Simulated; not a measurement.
# TlCl, PBE: a self-consistent calculation at fixed positions

Program: an electronic-structure code (development build), plane waves with its own PAW datasets. The cell matches entry 1011364 of the Crystallography Open Database, at 1.049 times its volume per atom.

## Input

Lengths are in Å, energies in eV and positions fractional. Keys for the starting density, mixing and convergence are left out.

```yaml
crystal:
  lattice:
    - [3.891207, 0.0, 0.0]
    - [0.0, 3.891207, 0.0]
    - [0.0, 0.0, 3.891207]
  atoms:
    - { symbol: Tl, position: [0.0, 0.0, 0.0] }
    - { symbol: Cl, position: [0.5, 0.5, 0.5] }
kpoints:
  mp_grid: { grid: [5, 5, 5], shift: [0.0, 0.0, 0.0] }
magnetization:
  spin_polarized: false
scf:
  occupations: { method: fermi_dirac }
  lower_state_search: "off"
hamiltonian:
  pseudopotentials: { kind: paw }
  xc: pbe
basis:
  ecutwfc: 420
```

## Result

- Free energy: -12525.6099 eV per cell, -6262.8050 eV per atom (its zero depends on the PAW datasets)
- Energy extrapolated to zero smearing: -12525.6099 eV per cell
- Valence electrons: 20
- k-points at the start of the run: 10
- Spin: not polarised

Electrons near each atom are the smooth valence density's integral over a sphere (radii in Å: Tl 1.40, Cl 1.28). The spheres may overlap, only waves up to 11 Å⁻¹ are summed, and the values aren't ionic charges.

| Atom | Electrons |
|---|---|
| Tl 1 | 11.11 |
| Cl 2 | 6.15 |

Long-wave Fourier components of the smooth valence density, as its integral over the cell times exp(-iG·r), in electrons:

| h k l | d, Å | Re | Im |
|---|---|---|---|
| 0 0 1 | 3.891 | 3.88 | 0.00 |
| 0 1 0 | 3.891 | 3.88 | 0.00 |
| 1 0 0 | 3.891 | 3.88 | 0.00 |
| 0 1 1 | 2.752 | 9.36 | 0.00 |
| 0 1 -1 | 2.752 | 9.36 | 0.00 |
| 1 0 1 | 2.752 | 9.36 | 0.00 |
| 1 0 -1 | 2.752 | 9.36 | 0.00 |
| 1 1 0 | 2.752 | 9.36 | 0.00 |
| 1 -1 0 | 2.752 | 9.36 | 0.00 |
| 1 1 1 | 2.247 | 2.83 | 0.00 |
| 1 1 -1 | 2.247 | 2.83 | 0.00 |
| 1 -1 1 | 2.247 | 2.83 | 0.00 |
| 1 -1 -1 | 2.247 | 2.83 | 0.00 |
| 0 0 2 | 1.946 | 4.86 | 0.00 |

This state isn't known to be the ground state.
